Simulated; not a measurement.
# GaErPd, PBE: a self-consistent calculation at fixed positions

Program: an electronic-structure code (development build), plane waves with its own PAW datasets. The cell is a known structure type with other elements put in, at an estimated volume. It was generated, and needn't be a real material.

## Input

Lengths are in Å, energies in eV and positions fractional. Keys for the starting density, mixing and convergence are left out.

```yaml
crystal:
  lattice:
    - [0.0, 3.118366, 3.118366]
    - [3.118366, 0.0, 3.118366]
    - [3.118366, 3.118366, 0.0]
  atoms:
    - { symbol: Ga, position: [0.0, 0.0, 0.0] }
    - { symbol: Er, position: [0.5, 0.5, 0.5] }
    - { symbol: Pd, position: [0.25, 0.25, 0.25] }
kpoints:
  mp_grid: { grid: [5, 5, 5], shift: [0.0, 0.0, 0.0] }
magnetization:
  spin_polarized: false
scf:
  occupations: { method: fermi_dirac, width: 0.121 }
  lower_state_search: "off"
hamiltonian:
  pseudopotentials: { kind: paw }
  xc: pbe
basis:
  ecutwfc: 420
```

## Result

- Free energy: -22843.7082 eV per cell, -7614.5694 eV per atom (its zero depends on the PAW datasets)
- Energy extrapolated to zero smearing: -22843.3561 eV per cell
- Valence electrons: 53
- k-points at the start of the run: 10
- Spin: not polarised

Electrons near each atom are the smooth valence density's integral over a sphere (radii in Å: Ga 1.40, Er 1.40, Pd 1.40). The spheres may overlap, only waves up to 11 Å⁻¹ are summed, and the values aren't ionic charges.

| Atom | Electrons |
|---|---|
| Ga 1 | 12.07 |
| Er 2 | 20.23 |
| Pd 3 | 17.50 |

Long-wave Fourier components of the smooth valence density, as the integral over the cell of the density times exp(-iG·r), in electrons:

| h k l | d, Å | Re | Im |
|---|---|---|---|
| 0 1 0 | 3.601 | -6.22 | -13.2 |
| 1 0 0 | 3.601 | -6.22 | -13.2 |
| 0 0 1 | 3.601 | -6.22 | -13.2 |
| 1 1 1 | 3.601 | -6.22 | 13.2 |
| 0 1 1 | 3.118 | 12.1 | 0.00 |
| 1 0 1 | 3.118 | 12.1 | 0.00 |
| 1 1 0 | 3.118 | 12.1 | 0.00 |
| 0 1 -1 | 2.205 | 27.3 | 0.00 |
| 1 0 -1 | 2.205 | 27.3 | 0.00 |
| 1 1 2 | 2.205 | 27.3 | 0.00 |
| 1 2 1 | 2.205 | 27.3 | 0.00 |
| 1 -1 0 | 2.205 | 27.3 | 0.00 |
| 2 1 1 | 2.205 | 27.3 | 0.00 |
| 2 2 1 | 1.880 | -2.94 | -6.62 |

This state isn't known to be the ground state. Spin polarisation was switched off, and a magnetic state may lie much lower.
